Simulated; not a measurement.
# MgCl2O2H4, PBE: a self-consistent calculation at fixed positions

Program: an electronic-structure code (development build), plane waves with its own PAW datasets. The cell is strained, with displaced atoms. It was generated, and needn't be a real material.

## Input

Lengths are in Å, energies in eV and positions fractional. Keys for the starting density, mixing and convergence are left out.

```yaml
crystal:
  lattice:
    - [3.835263, 4.028178, -0.156944]
    - [3.954686, -4.131643, 0.123991]
    - [0.587201, 0.110697, -3.613034]
  atoms:
    - { symbol: Mg, position: [0.008533, 0.99431, 0.006187] }
    - { symbol: Cl, position: [0.231763, 0.230414, 0.418379] }
    - { symbol: Cl, position: [0.765641, 0.774012, 0.538723] }
    - { symbol: O, position: [0.221175, 0.755075, 0.001263] }
    - { symbol: O, position: [0.755921, 0.233883, 0.013556] }
    - { symbol: H, position: [0.430659, 0.79185, 0.997165] }
    - { symbol: H, position: [0.21439, 0.594598, 0.02656] }
    - { symbol: H, position: [0.616058, 0.190007, 0.032097] }
    - { symbol: H, position: [0.828005, 0.435631, 0.97071] }
kpoints:
  mp_grid: { grid: [4, 3, 5], shift: [0.5, 0.5, 0.5] }
magnetization:
  spin_polarized: false
scf:
  occupations: { method: methfessel_paxton, width: 0.0111 }
  lower_state_search: "off"
hamiltonian:
  pseudopotentials: { kind: paw }
  xc: pbe
basis:
  ecutwfc: 420
```

## Result

- Free energy: -5284.9180 eV per cell, -587.2131 eV per atom (its zero depends on the PAW datasets)
- Energy extrapolated to zero smearing: -5284.9180 eV per cell
- Valence electrons: 40
- k-points at the start of the run: 30
- Spin: not polarised

Electrons near each atom are the smooth valence density's integral over a sphere (radii in Å: Mg 1.40, Cl 1.28, O 0.95, H 0.66). The spheres may overlap, only waves up to 11 Å⁻¹ are summed, and the values aren't ionic charges.

| Atom | Electrons |
|---|---|
| Mg 1 | 9.57 |
| Cl 2 | 6.26 |
| Cl 3 | 6.25 |
| O 4 | 5.97 |
| O 5 | 6.04 |
| H 6 | 0.64 |
| H 7 | 1.19 |
| H 8 | 1.61 |
| H 9 | 0.59 |

Long-wave Fourier components of the smooth valence density, as its integral over the cell times exp(-iG·r), in electrons:

| h k l | d, Å | Re | Im |
|---|---|---|---|
| 0 1 0 | 5.698 | 10.2 | 0.39 |
| 1 0 0 | 5.483 | 10.3 | -0.25 |
| 1 -1 0 | 4.072 | 5.46 | -0.63 |
| 1 1 0 | 3.840 | 9.52 | 0.96 |
| 0 0 1 | 3.604 | 11.4 | -1.98 |
| 1 0 1 | 3.268 | 4.40 | -1.03 |
| 0 1 1 | 3.157 | 3.19 | -0.46 |
| 0 1 -1 | 2.946 | 9.12 | 0.48 |
| 1 1 1 | 2.877 | 21.8 | 0.76 |
| 0 2 0 | 2.849 | -8.48 | -0.17 |
| 1 0 -1 | 2.808 | 8.83 | -0.22 |
| 1 -1 1 | 2.794 | -8.75 | -1.49 |
| 2 0 0 | 2.741 | -7.91 | -1.99 |
| 1 -1 -1 | 2.613 | -7.74 | -0.30 |

This state isn't known to be the ground state.
